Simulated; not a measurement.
# LuCl3, r2SCAN: a self-consistent calculation at fixed positions

Program: an electronic-structure code (development build), plane waves with its own PAW datasets. The cell is a known structure type with other elements put in, then strained and with its atoms displaced. It was generated, and needn't be a real material. It carries a charge of +1 e.

## Input

Lengths are in Å, energies in eV and positions fractional. Keys for the starting density, mixing and convergence are left out.

```yaml
crystal:
  lattice:
    - [4.729226, -0.001575, 0.001163]
    - [-0.001575, 4.735545, -0.00033]
    - [0.001163, -0.00033, 4.734548]
  atoms:
    - { symbol: Lu, position: [0.029442, 0.98048, 0.998269], spin: 0.25 }
    - { symbol: Cl, position: [0.009999, 0.476409, 0.488391], spin: 0.25 }
    - { symbol: Cl, position: [0.497167, 0.995711, 0.496966], spin: 0.25 }
    - { symbol: Cl, position: [0.502902, 0.482932, 0.024913], spin: 0.25 }
kpoints:
  mp_grid: { grid: [4, 4, 4], shift: [0.0, 0.0, 0.0] }
magnetization:
  spin_polarized: true
scf:
  occupations: { method: fermi_dirac, width: 0.0235 }
hamiltonian:
  pseudopotentials: { kind: paw }
  xc: r2scan
basis:
  ecutwfc: 500
total_charge: 1.0
```

## Result

- Free energy: -18004.8727 eV per cell, -4501.2182 eV per atom (its zero depends on the PAW datasets)
- Energy extrapolated to zero smearing: -18004.8698 eV per cell
- Valence electrons: 45
- k-points at the start of the run: 36
- Spin: collinear
- Total spin moment of the cell: about 1.0 μB

Electrons near each atom are the smooth valence density's integral over a sphere (radii in Å: Lu 1.40, Cl 1.28). The spheres may overlap, only waves up to 11 Å⁻¹ are summed, and the values aren't ionic charges. The spin moments are the program's own, from other spheres that don't overlap.

| Atom | Electrons | Spin moment, μB |
|---|---|---|
| Lu 1 | 22.13 | -0.02 |
| Cl 2 | 5.99 | 0.35 |
| Cl 3 | 6.00 | 0.33 |
| Cl 4 | 6.00 | 0.34 |

Long-wave Fourier components of the smooth valence density, as the integral over the cell of the density times exp(-iG·r), in electrons:

| h k l | d, Å | Re | Im |
|---|---|---|---|
| 0 1 0 | 4.736 | 15.0 | 1.29 |
| 0 0 1 | 4.734 | 15.0 | -1.09 |
| 1 0 0 | 4.729 | 14.7 | -4.13 |
| 0 1 -1 | 3.348 | 14.0 | 1.24 |
| 0 1 1 | 3.348 | 13.7 | 3.25 |
| 1 -1 0 | 3.347 | 13.2 | -5.09 |
| 1 0 1 | 3.347 | 13.7 | -2.37 |
| 1 1 0 | 3.345 | 13.9 | -1.34 |
| 1 0 -1 | 3.345 | 13.7 | -3.51 |
| 1 -1 1 | 2.734 | 24.2 | -5.92 |
| 1 -1 -1 | 2.733 | 24.1 | -5.89 |
| 1 1 1 | 2.732 | 25.0 | -0.35 |
| 1 1 -1 | 2.732 | 24.9 | -0.34 |
| 0 2 0 | 2.368 | 20.7 | 4.78 |

This state isn't known to be the ground state.
